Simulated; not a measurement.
# Sb2Eu2Cu2, r2SCAN with spin-orbit coupling: a self-consistent calculation at fixed positions

Program: an electronic-structure code (development build), plane waves with its own PAW datasets. The cell is a known structure type with other elements put in, then strained and with its atoms displaced. It was generated, and needn't be a real material.

## Input

Lengths are in Å, energies in eV and positions fractional. Keys for the starting density, mixing and convergence are left out.

```yaml
crystal:
  lattice:
    - [2.324486, 4.011867, 0.143613]
    - [-2.247067, 3.96717, 0.10854]
    - [0.061095, 0.253595, 7.90083]
  atoms:
    - { symbol: Sb, position: [0.301942, 0.405951, 0.252897] }
    - { symbol: Sb, position: [0.659385, 0.65273, 0.742655] }
    - { symbol: Eu, position: [0.004017, 0.003801, 0.984636], spin: 7, spin_axis: [0.00773, 0.03208, 0.99946] }
    - { symbol: Eu, position: [0.979245, 0.017996, 0.497832], spin: 7, spin_axis: [0.00773, 0.03208, 0.99946] }
    - { symbol: Cu, position: [0.347983, 0.360669, 0.738311], spin: 1, spin_axis: [0.00773, 0.03208, 0.99946] }
    - { symbol: Cu, position: [0.65867, 0.659544, 0.265023], spin: 1, spin_axis: [0.00773, 0.03208, 0.99946] }
kpoints:
  mp_grid: { grid: [5, 5, 3], shift: [0.5, 0.5, 0.5] }
magnetization:
  noncollinear: true
  spin_orbit: true
scf:
  occupations: { method: fermi_dirac }
hamiltonian:
  pseudopotentials: { kind: paw_fr }
  xc: r2scan
basis:
  ecutwfc: 500
```

## Result

- Free energy: -43764.2373 eV per cell, -7294.0395 eV per atom (its zero depends on the PAW datasets)
- Energy extrapolated to zero smearing: -43764.1778 eV per cell
- Valence electrons: 102
- k-points at the start of the run: 75
- Spin: spinor wavefunctions
- Total spin moment of the cell: about (0.1, 0.5, 13.9) μB

Electrons near each atom are the smooth valence density's integral over a sphere (radii in Å: Sb 1.40, Eu 1.40, Cu 1.40). The spheres may overlap, only waves up to 11 Å⁻¹ are summed, and the values aren't ionic charges. The spin moments are the program's own, under a smooth weight round each atom that overlaps its neighbours', so an atom can show some of a neighbour's spin and they needn't add up to the total.

| Atom | Electrons | Spin moment (x, y, z), μB |
|---|---|---|
| Sb 1 | 13.33 | 0.00, 0.00, -0.03 |
| Sb 2 | 13.34 | 0.00, 0.00, -0.03 |
| Eu 3 | 14.79 | 0.05, 0.21, 6.43 |
| Eu 4 | 14.85 | 0.05, 0.21, 6.41 |
| Cu 5 | 18.53 | 0.00, 0.00, 0.01 |
| Cu 6 | 18.51 | 0.00, 0.00, 0.00 |

Long-wave Fourier components of the smooth valence density, as its integral over the cell times exp(-iG·r), in electrons:

| h k l | d, Å | Re | Im |
|---|---|---|---|
| 0 0 1 | 7.888 | -4.02 | 1.28 |
| 1 0 0 | 3.997 | -3.80 | 0.48 |
| 1 1 0 | 3.983 | 5.97 | 0.99 |
| 0 0 2 | 3.944 | -29.9 | 2.68 |
| 0 1 0 | 3.933 | -10.7 | 2.44 |
| 1 1 1 | 3.650 | -8.75 | 1.95 |
| 1 0 1 | 3.631 | 9.35 | -4.16 |
| 0 1 1 | 3.546 | 13.1 | 2.28 |
| 1 0 -1 | 3.503 | -5.90 | -0.40 |
| 0 1 -1 | 3.493 | -9.18 | -1.55 |
| 1 1 -1 | 3.468 | 11.1 | -2.41 |
| 1 1 2 | 2.896 | 37.2 | 0.14 |
| 1 0 2 | 2.872 | 38.6 | 3.77 |
| 0 1 2 | 2.812 | 43.4 | -2.30 |

This state isn't known to be the ground state.
